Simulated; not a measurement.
# F4Mn2, r2SCAN0: a self-consistent calculation at fixed positions

Program: an electronic-structure code (development build), plane waves with its own PAW datasets. The cell is a known structure type with other elements put in, at an estimated volume. It was generated, and needn't be a real material.

## Input

Lengths are in Å, energies in eV and positions fractional. Keys for the starting density, mixing and convergence are left out.

```yaml
crystal:
  lattice:
    - [4.772179, 0.0, 0.0]
    - [0.0, 4.772179, 0.0]
    - [0.0, 0.0, 3.214241]
  atoms:
    - { symbol: F, position: [0.305, 0.305, 0.0] }
    - { symbol: F, position: [0.195, 0.805, 0.5] }
    - { symbol: F, position: [0.695, 0.695, 0.0] }
    - { symbol: F, position: [0.805, 0.195, 0.5] }
    - { symbol: Mn, position: [0.0, 0.0, 0.0], spin: 4.5 }
    - { symbol: Mn, position: [0.5, 0.5, 0.5], spin: 4.5 }
kpoints:
  mp_grid: { grid: [4, 4, 6], shift: [0, 0, 0] }
magnetization:
  spin_polarized: true
scf:
  occupations: { method: gaussian, width: 0.0434 }
hamiltonian:
  pseudopotentials: { kind: paw }
  xc: r2scan0
total_charge: 2
basis:
  ecutwfc: 500
```

## Result

- Free energy: -11061.0009 eV per cell, -1843.5001 eV per atom (its zero depends on the PAW datasets)
- Energy extrapolated to zero smearing: -11061.0009 eV per cell
- Valence electrons: 56
- k-points at the start of the run: 24
- Spin: collinear
- Total spin moment of the cell: about 8.0 μB

Electrons near each atom are the smooth valence density's integral over a sphere (radii in Å: F 0.96, Mn 1.40). The spheres may overlap, only waves up to 11 Å⁻¹ are summed, and the values aren't ionic charges. The spin moments are the program's own, from other spheres that don't overlap.

| Atom | Electrons | Spin moment, μB |
|---|---|---|
| F 1 | 6.70 | 0.01 |
| F 2 | 6.70 | 0.01 |
| F 3 | 6.70 | 0.01 |
| F 4 | 6.70 | 0.01 |
| Mn 5 | 13.67 | 3.60 |
| Mn 6 | 13.67 | 3.60 |

Long-wave Fourier components of the smooth valence density, as its integral over the cell times exp(-iG·r), in electrons:

| h k l | d, Å | Re | Im |
|---|---|---|---|
| 1 1 0 | 3.374 | 23.7 | 0.00 |
| 1 -1 0 | 3.374 | 23.7 | 0.00 |
| 0 1 1 | 2.666 | 11.7 | 0.00 |
| 0 1 -1 | 2.666 | 11.7 | 0.00 |
| 1 0 1 | 2.666 | 11.7 | 0.00 |
| 1 0 -1 | 2.666 | 11.7 | 0.00 |
| 0 2 0 | 2.386 | 2.90 | 0.00 |
| 2 0 0 | 2.386 | 2.90 | 0.00 |
| 1 1 1 | 2.327 | -16.3 | 0.00 |
| 1 1 -1 | 2.327 | -16.3 | 0.00 |
| 1 -1 1 | 2.327 | 16.3 | 0.00 |
| 1 -1 -1 | 2.327 | 16.3 | 0.00 |
| 1 2 0 | 2.134 | 10.4 | 0.00 |
| 1 -2 0 | 2.134 | -10.4 | 0.00 |

This state isn't known to be the ground state.
